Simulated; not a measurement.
# Nb2B2O8, PBE: a self-consistent calculation at fixed positions

Program: an electronic-structure code (development build), plane waves with its own PAW datasets. The cell is strained, with displaced atoms. It was generated, and needn't be a real material.

## Input

Lengths are in Å, energies in eV and positions fractional. Keys for the starting density, mixing and convergence are left out.

```yaml
crystal:
  lattice:
    - [-2.934654, 3.091532, 2.785642]
    - [3.097414, -3.032502, 2.903355]
    - [2.9413, 3.039148, -2.718656]
  atoms:
    - { symbol: Nb, position: [0.861789, 0.087514, 0.756145] }
    - { symbol: Nb, position: [0.126449, 0.849378, 0.217413] }
    - { symbol: B, position: [0.647444, 0.332419, 0.23707] }
    - { symbol: B, position: [0.329482, 0.605643, 0.743023] }
    - { symbol: O, position: [0.324697, 0.232116, 0.106099] }
    - { symbol: O, position: [0.222034, 0.60816, 0.95444] }
    - { symbol: O, position: [0.650886, 0.227311, 0.462976] }
    - { symbol: O, position: [0.246215, 0.271308, 0.593078] }
    - { symbol: O, position: [0.730398, 0.835032, 0.968288] }
    - { symbol: O, position: [0.802986, 0.730406, 0.431106] }
    - { symbol: O, position: [0.340415, 0.745973, 0.570217] }
    - { symbol: O, position: [0.800499, 0.378575, 0.091936] }
kpoints:
  mp_grid: { grid: [4, 4, 4], shift: [0.0, 0.0, 0.5] }
magnetization:
  spin_polarized: false
scf:
  occupations: { method: fermi_dirac }
  lower_state_search: "off"
hamiltonian:
  pseudopotentials: { kind: paw }
  xc: pbe
basis:
  ecutwfc: 420
```

## Result

- Free energy: -13961.7292 eV per cell, -1163.4774 eV per atom (its zero depends on the PAW datasets)
- Energy extrapolated to zero smearing: -13961.7292 eV per cell
- Valence electrons: 80
- k-points at the start of the run: 32
- Spin: not polarised

Electrons near each atom are the smooth valence density's integral over a sphere (radii in Å: Nb 1.40, B 1.15, O 0.95). The spheres may overlap, only waves up to 11 Å⁻¹ are summed, and the values aren't ionic charges.

| Atom | Electrons |
|---|---|
| Nb 1 | 11.73 |
| Nb 2 | 11.81 |
| B 3 | 6.22 |
| B 4 | 5.78 |
| O 5 | 5.89 |
| O 6 | 6.09 |
| O 7 | 5.90 |
| O 8 | 5.80 |
| O 9 | 5.82 |
| O 10 | 5.79 |
| O 11 | 6.00 |
| O 12 | 6.15 |

Long-wave Fourier components of the smooth valence density, as the integral over the cell of the density times exp(-iG·r), in electrons:

| h k l | d, Å | Re | Im |
|---|---|---|---|
| 0 0 1 | 4.302 | 1.82 | -1.68 |
| 1 -1 0 | 4.296 | -0.21 | 0.45 |
| 0 1 0 | 4.263 | 5.10 | 1.01 |
| 1 0 0 | 4.211 | 5.40 | 0.16 |
| 0 1 -1 | 4.123 | -5.56 | -1.25 |
| 1 0 -1 | 4.018 | 6.53 | 0.20 |
| 1 -1 1 | 3.065 | -22.8 | 3.58 |
| 1 -1 -1 | 3.015 | 21.4 | -0.64 |
| 1 1 -1 | 2.840 | 1.22 | 0.02 |
| 1 0 1 | 2.509 | 3.32 | -0.69 |
| 0 1 1 | 2.505 | -0.17 | 2.74 |
| 1 -2 0 | 2.484 | 8.88 | 2.44 |
| 1 -2 1 | 2.469 | 0.47 | 1.76 |
| 2 -1 0 | 2.454 | 0.89 | -0.03 |

This state isn't known to be the ground state.
